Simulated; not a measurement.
# PdHgCl6Cs2, r2SCAN: a self-consistent calculation at fixed positions

Program: an electronic-structure code (development build), plane waves with its own PAW datasets. The cell is strained, with displaced atoms. It was generated, and needn't be a real material.

## Input

Lengths are in Å, energies in eV and positions fractional. Keys for the starting density, mixing and convergence are left out.

```yaml
crystal:
  lattice:
    - [-0.049668, 7.360562, 0.015021]
    - [7.3476, -0.049668, -0.010014]
    - [3.656292, 3.644458, -5.372384]
  atoms:
    - { symbol: Pd, position: [0.999402, 0.986872, 0.005832] }
    - { symbol: Hg, position: [0.518108, 0.525854, 0.991289] }
    - { symbol: Cl, position: [0.286603, 0.299203, 0.424342] }
    - { symbol: Cl, position: [0.765072, 0.715607, 0.517606] }
    - { symbol: Cs, position: [0.726148, 0.262217, 0.500112] }
    - { symbol: Cs, position: [0.264713, 0.75096, 0.476849] }
    - { symbol: Cl, position: [0.202975, 0.230266, 0.991524] }
    - { symbol: Cl, position: [0.207615, 0.798287, 0.973802] }
    - { symbol: Cl, position: [0.760829, 0.75642, 0.012691] }
    - { symbol: Cl, position: [0.786865, 0.169663, 0.03407] }
kpoints:
  mp_grid: { grid: [3, 3, 4], shift: [0.0, 0.0, 0.0] }
magnetization:
  spin_polarized: false
scf:
  occupations: { method: gaussian, width: 0.0667 }
  lower_state_search: "off"
hamiltonian:
  pseudopotentials: { kind: paw }
  xc: r2scan
basis:
  ecutwfc: 500
```

## Result

- Free energy: -38699.2390 eV per cell, -3869.9239 eV per atom (its zero depends on the PAW datasets)
- Energy extrapolated to zero smearing: -38699.2390 eV per cell
- Valence electrons: 98
- k-points at the start of the run: 19
- Spin: not polarised

Electrons near each atom are the smooth valence density's integral over a sphere (radii in Å: Pd 1.40, Hg 1.40, Cl 1.28, Cs 1.40). The spheres may overlap, only waves up to 11 Å⁻¹ are summed, and the values aren't ionic charges.

| Atom | Electrons |
|---|---|
| Pd 1 | 17.90 |
| Hg 2 | 18.51 |
| Cl 3 | 6.24 |
| Cl 4 | 6.18 |
| Cs 5 | 6.68 |
| Cs 6 | 6.68 |
| Cl 7 | 6.28 |
| Cl 8 | 6.45 |
| Cl 9 | 6.28 |
| Cl 10 | 6.46 |

Long-wave Fourier components of the smooth valence density, as its integral over the cell times exp(-iG·r), in electrons:

| h k l | d, Å | Re | Im |
|---|---|---|---|
| 1 0 0 | 6.085 | 1.28 | 2.42 |
| 0 1 1 | 6.073 | 3.93 | 2.79 |
| 1 0 1 | 6.061 | 4.45 | 0.75 |
| 0 1 0 | 6.058 | 0.73 | 4.78 |
| 0 0 1 | 5.375 | 32.0 | -2.93 |
| 1 -1 0 | 5.235 | 33.3 | -0.95 |
| 1 1 1 | 5.165 | 31.5 | -4.37 |
| 1 -1 -1 | 3.759 | 28.4 | 3.23 |
| 1 -1 1 | 3.741 | 31.0 | 1.82 |
| 1 1 0 | 3.726 | 27.5 | -1.45 |
| 1 1 2 | 3.722 | 27.8 | -2.92 |
| 2 0 1 | 3.680 | 29.3 | -4.83 |
| 0 2 1 | 3.674 | 27.9 | -3.36 |
| 1 0 -1 | 3.227 | 4.45 | 1.81 |

This state isn't known to be the ground state.
